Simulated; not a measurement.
# Sb2Mn6C2, a composed functional: a self-consistent calculation at fixed positions

Program: an electronic-structure code (development build), plane waves with its own PAW datasets. The cell is a known structure type with other elements put in, at an estimated volume. It was generated, and needn't be a real material.

## Input

Lengths are in Å, energies in eV and positions fractional. Keys for the starting density, mixing and convergence are left out.

```yaml
crystal:
  lattice:
    - [0.0, 5.743992, 0.0]
    - [5.743992, 0.0, 0.0]
    - [2.871996, 2.871996, -4.306926]
  atoms:
    - { symbol: Sb, position: [0.75, 0.25, 0.5] }
    - { symbol: Sb, position: [0.25, 0.75, 0.5] }
    - { symbol: Mn, position: [0.7, 0.2, 0.0] }
    - { symbol: Mn, position: [0.2, 0.3, 0.0] }
    - { symbol: Mn, position: [0.3, 0.8, 0.0] }
    - { symbol: Mn, position: [0.8, 0.7, 0.0] }
    - { symbol: C, position: [0.0, 0.0, 0.0] }
    - { symbol: C, position: [0.5, 0.5, 0.0] }
    - { symbol: Mn, position: [0.25, 0.25, 0.5] }
    - { symbol: Mn, position: [0.75, 0.75, 0.5] }
kpoints:
  mp_grid: { grid: [4, 4, 4], shift: [0.0, 0.0, 0.5] }
magnetization:
  spin_polarized: false
scf:
  occupations: { method: fermi_dirac }
  lower_state_search: "off"
hamiltonian:
  pseudopotentials: { kind: paw }
  xc: { exchange: r2scan, correlation: pbesol }
basis:
  ecutwfc: 500
```

## Result

- Free energy: -36961.6558 eV per cell, -3696.1656 eV per atom (its zero depends on the PAW datasets)
- Energy extrapolated to zero smearing: -36961.4309 eV per cell
- Valence electrons: 128
- k-points at the start of the run: 11
- Spin: not polarised

Electrons near each atom are the smooth valence density's integral over a sphere (radii in Å: Sb 1.40, Mn 1.40, C 1.06). The spheres may overlap, only waves up to 11 Å⁻¹ are summed, and the values aren't ionic charges.

| Atom | Electrons |
|---|---|
| Sb 1 | 13.18 |
| Sb 2 | 13.18 |
| Mn 3 | 14.64 |
| Mn 4 | 14.64 |
| Mn 5 | 14.64 |
| Mn 6 | 14.64 |
| C 7 | 3.85 |
| C 8 | 3.85 |
| Mn 9 | 14.47 |
| Mn 10 | 14.47 |

Long-wave Fourier components of the smooth valence density, as its integral over the cell times exp(-iG·r), in electrons:

| h k l | d, Å | Re | Im |
|---|---|---|---|
| 0 0 1 | 4.307 | 8.41 | 0.00 |
| 1 1 1 | 4.062 | 3.71 | 0.00 |
| 1 -1 0 | 4.062 | 3.71 | 0.00 |
| 1 1 0 | 2.955 | -2.49 | 0.00 |
| 1 1 2 | 2.955 | -2.49 | 0.00 |
| 1 -1 1 | 2.955 | -2.49 | 0.00 |
| 1 -1 -1 | 2.955 | -2.49 | 0.00 |
| 0 2 1 | 2.872 | 9.04 | 0.00 |
| 2 0 1 | 2.872 | 9.04 | 0.00 |
| 1 2 1 | 2.462 | 20.3 | 0.00 |
| 1 2 2 | 2.462 | 20.3 | 0.00 |
| 1 -2 0 | 2.462 | -20.3 | 0.00 |
| 1 -2 -1 | 2.462 | -20.3 | 0.00 |
| 2 1 1 | 2.462 | -20.3 | 0.00 |

This state isn't known to be the ground state.
